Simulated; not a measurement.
# CB, HSE06: a self-consistent calculation at fixed positions

Program: an electronic-structure code (development build), plane waves with its own PAW datasets. The system is an isolated atom, molecule or cluster in a periodic box.

## Input

Lengths are in Å, energies in eV and positions fractional. Keys for the starting density, mixing and convergence are left out.

```yaml
crystal:
  lattice:
    - [10.099504, 0.0, 0.0]
    - [0.0, 11.176281, 0.0]
    - [0.0, 0.0, 11.146279]
  atoms:
    - { symbol: C, position: [0.486226623, 0.452613365, 0.453113899], spin: 1.5 }
    - { symbol: B, position: [0.513773377, 0.547386635, 0.546886101], spin: 1.5 }
kpoints:
  mp_grid: { grid: [1, 1, 1], shift: [0, 0, 0] }
magnetization:
  spin_polarized: true
scf:
  occupations: { method: fermi_dirac }
hamiltonian:
  pseudopotentials: { kind: paw }
  xc: hse06
basis:
  ecutwfc: 420
```

## Result

- Free energy: -397.7741 eV per cell, -198.8871 eV per atom (its zero depends on the PAW datasets)
- Energy extrapolated to zero smearing: -397.7741 eV per cell
- Valence electrons: 7
- k-points at the start of the run: 1
- Spin: collinear
- Total spin moment of the cell: about 3.0 μB

Electrons near each atom are the smooth valence density's integral over a sphere (radii in Å: C 1.06, B 1.15). The spheres may overlap, only waves up to 11 Å⁻¹ are summed, and the values aren't ionic charges. The spin moments are the program's own, from other spheres that don't overlap.

| Atom | Electrons | Spin moment, μB |
|---|---|---|
| C 1 | 3.38 | 0.61 |
| B 2 | 2.53 | 0.34 |

Long-wave Fourier components of the smooth valence density, as its integral over the cell times exp(-iG·r), in electrons:

| h k l | d, Å | Re | Im |
|---|---|---|---|
| 0 1 0 | 11.176 | -6.30 | -0.40 |
| 0 0 1 | 11.146 | -6.31 | -0.40 |
| 1 0 0 | 10.100 | -6.52 | -0.12 |
| 0 1 1 | 7.892 | 5.09 | 0.75 |
| 0 1 -1 | 7.892 | 6.28 | 0.00 |
| 1 1 0 | 7.493 | 5.70 | 0.51 |
| 1 -1 0 | 7.493 | 6.05 | -0.28 |
| 1 0 1 | 7.484 | 5.71 | 0.50 |
| 1 0 -1 | 7.484 | 6.06 | -0.28 |
| 1 1 1 | 6.219 | -4.45 | -0.83 |
| 1 1 -1 | 6.219 | -5.87 | -0.12 |
| 1 -1 1 | 6.219 | -5.87 | -0.11 |
| 1 -1 -1 | 6.219 | -5.07 | 0.64 |
| 0 2 0 | 5.588 | 4.59 | 0.73 |

This state isn't known to be the ground state.
